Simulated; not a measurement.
# I6HfRb2, a composed functional: a self-consistent calculation at fixed positions

Program: an electronic-structure code (development build), plane waves with its own PAW datasets. The cell is a known structure type with other elements put in, then strained and with its atoms displaced. It was generated, and needn't be a real material.

## Input

Lengths are in Å, energies in eV and positions fractional. Keys for the starting density, mixing and convergence are left out.

```yaml
crystal:
  lattice:
    - [0.02893, 5.862695, 5.634871]
    - [5.758835, -0.030245, 5.694046]
    - [5.718066, 5.8811, 0.010524]
  atoms:
    - { symbol: I, position: [0.754203, 0.248063, 0.237829] }
    - { symbol: I, position: [0.255476, 0.749561, 0.215166] }
    - { symbol: I, position: [0.24822, 0.764866, 0.765711] }
    - { symbol: I, position: [0.755632, 0.246476, 0.753296] }
    - { symbol: I, position: [0.240016, 0.231556, 0.761615] }
    - { symbol: I, position: [0.769762, 0.755994, 0.237061] }
    - { symbol: Hf, position: [0.008969, 0.991666, 0.97956] }
    - { symbol: Rb, position: [0.247605, 0.245529, 0.245825] }
    - { symbol: Rb, position: [0.762642, 0.751666, 0.739611] }
kpoints:
  mp_grid: { grid: [3, 3, 3], shift: [0.5, 0.0, 0.0] }
magnetization:
  spin_polarized: false
scf:
  occupations: { method: fermi_dirac, width: 0.0498 }
  lower_state_search: "off"
hamiltonian:
  pseudopotentials: { kind: paw }
  xc: { exchange: { pbe: 0.67, b88: 0.33 }, correlation: pbe }
basis:
  ecutwfc: 420
```

## Result

- Free energy: -67407.1001 eV per cell, -7489.6778 eV per atom (its zero depends on the PAW datasets)
- Energy extrapolated to zero smearing: -67407.1001 eV per cell
- Valence electrons: 146
- k-points at the start of the run: 14
- Spin: not polarised

Electrons near each atom are the smooth valence density's integral over a sphere (radii in Å: I 1.40, Hf 1.40, Rb 1.40). The spheres may overlap, only waves up to 11 Å⁻¹ are summed, and the values aren't ionic charges.

| Atom | Electrons |
|---|---|
| I 1 | 15.14 |
| I 2 | 15.16 |
| I 3 | 15.25 |
| I 4 | 15.16 |
| I 5 | 15.20 |
| I 6 | 15.19 |
| Hf 7 | 24.05 |
| Rb 8 | 7.43 |
| Rb 9 | 7.43 |

Long-wave Fourier components of the smooth valence density, as its integral over the cell times exp(-iG·r), in electrons:

| h k l | d, Å | Re | Im |
|---|---|---|---|
| 0 1 0 | 6.695 | 27.9 | 1.18 |
| 1 1 1 | 6.649 | 32.4 | 2.84 |
| 0 0 1 | 6.631 | 31.5 | 3.20 |
| 1 0 0 | 6.603 | 27.5 | -1.36 |
| 1 0 1 | 5.887 | 38.3 | -1.72 |
| 0 1 1 | 5.724 | 37.6 | 9.31 |
| 1 1 0 | 5.659 | 38.3 | -2.05 |
| 1 -1 0 | 4.108 | 6.21 | -4.09 |
| 1 1 2 | 4.100 | 7.31 | 3.74 |
| 0 1 -1 | 4.097 | 6.85 | -1.41 |
| 2 1 1 | 4.063 | 6.65 | -0.99 |
| 1 2 1 | 4.049 | 6.65 | 7.33 |
| 1 0 -1 | 4.000 | 6.00 | -7.12 |
| 1 -1 1 | 3.542 | 17.2 | 0.10 |

This state isn't known to be the ground state.
